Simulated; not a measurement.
# Pd4Sb4Se3S, a composed functional: a self-consistent calculation at fixed positions

Program: an electronic-structure code (development build), plane waves with its own PAW datasets. The cell is a crystal's, with a point defect. It was generated, and needn't be a real material.

## Input

Lengths are in Å, energies in eV and positions fractional. Keys for the starting density, mixing and convergence are left out.

```yaml
crystal:
  lattice:
    - [6.375765, -0.002237, 0.00082]
    - [-0.002237, 6.374896, 0.001049]
    - [0.00082, 0.001049, 6.379206]
  atoms:
    - { symbol: Pd, position: [0.259497, 0.749071, 0.248927] }
    - { symbol: Pd, position: [0.250483, 0.253585, 0.750708] }
    - { symbol: Pd, position: [0.751165, 0.753605, 0.747507] }
    - { symbol: Pd, position: [0.754164, 0.25119, 0.257569] }
    - { symbol: Sb, position: [0.132743, 0.115783, 0.136948] }
    - { symbol: Sb, position: [0.369895, 0.863865, 0.607203] }
    - { symbol: Sb, position: [0.63092, 0.382723, 0.876805] }
    - { symbol: Sb, position: [0.86771, 0.631018, 0.374251] }
    - { symbol: Se, position: [0.640168, 0.869514, 0.127458] }
    - { symbol: S, position: [0.865777, 0.127751, 0.634159] }
    - { symbol: Se, position: [0.126077, 0.631781, 0.861159] }
    - { symbol: Se, position: [0.37333, 0.374076, 0.362192] }
kpoints:
  mp_grid: { grid: [3, 3, 3], shift: [0.0, 0.0, 0.0] }
magnetization:
  spin_polarized: false
scf:
  occupations: { method: fermi_dirac }
  lower_state_search: "off"
hamiltonian:
  pseudopotentials: { kind: paw }
  xc:
    exchange: { pbe: { weight: 1.0, kappa: 1.04, mu: 0.2502 } }
    correlation: pbe
basis:
  ecutwfc: 420
```

## Result

- Free energy: -71441.1632 eV per cell, -5953.4303 eV per atom (its zero depends on the PAW datasets)
- Energy extrapolated to zero smearing: -71441.0668 eV per cell
- Valence electrons: 186
- k-points at the start of the run: 14
- Spin: not polarised

Electrons near each atom are the smooth valence density's integral over a sphere (radii in Å: Pd 1.40, Sb 1.40, Se 1.40, S 1.32). The spheres may overlap, only waves up to 11 Å⁻¹ are summed, and the values aren't ionic charges.

| Atom | Electrons |
|---|---|
| Pd 1 | 17.48 |
| Pd 2 | 17.29 |
| Pd 3 | 17.43 |
| Pd 4 | 17.37 |
| Sb 5 | 13.07 |
| Sb 6 | 13.09 |
| Sb 7 | 13.00 |
| Sb 8 | 13.08 |
| Se 9 | 15.01 |
| S 10 | 5.21 |
| Se 11 | 14.98 |
| Se 12 | 15.00 |

Long-wave Fourier components of the smooth valence density, as its integral over the cell times exp(-iG·r), in electrons:

| h k l | d, Å | Re | Im |
|---|---|---|---|
| 0 0 1 | 6.379 | 4.30 | -8.46 |
| 1 0 0 | 6.376 | -6.56 | -5.73 |
| 0 1 0 | 6.375 | -7.05 | 9.28 |
| 1 0 1 | 4.510 | 8.35 | 6.17 |
| 0 1 1 | 4.510 | -1.49 | -7.65 |
| 1 -1 0 | 4.510 | 2.46 | -5.07 |
| 1 0 -1 | 4.509 | 0.41 | 3.90 |
| 0 1 -1 | 4.508 | 9.00 | 4.48 |
| 1 1 0 | 4.506 | -7.41 | 2.99 |
| 1 -1 -1 | 3.683 | -5.90 | -14.2 |
| 1 -1 1 | 3.682 | 6.02 | 23.5 |
| 1 1 1 | 3.681 | 0.69 | -25.4 |
| 1 1 -1 | 3.680 | 5.46 | 27.5 |
| 0 0 2 | 3.190 | -52.4 | 9.16 |

This state isn't known to be the ground state.
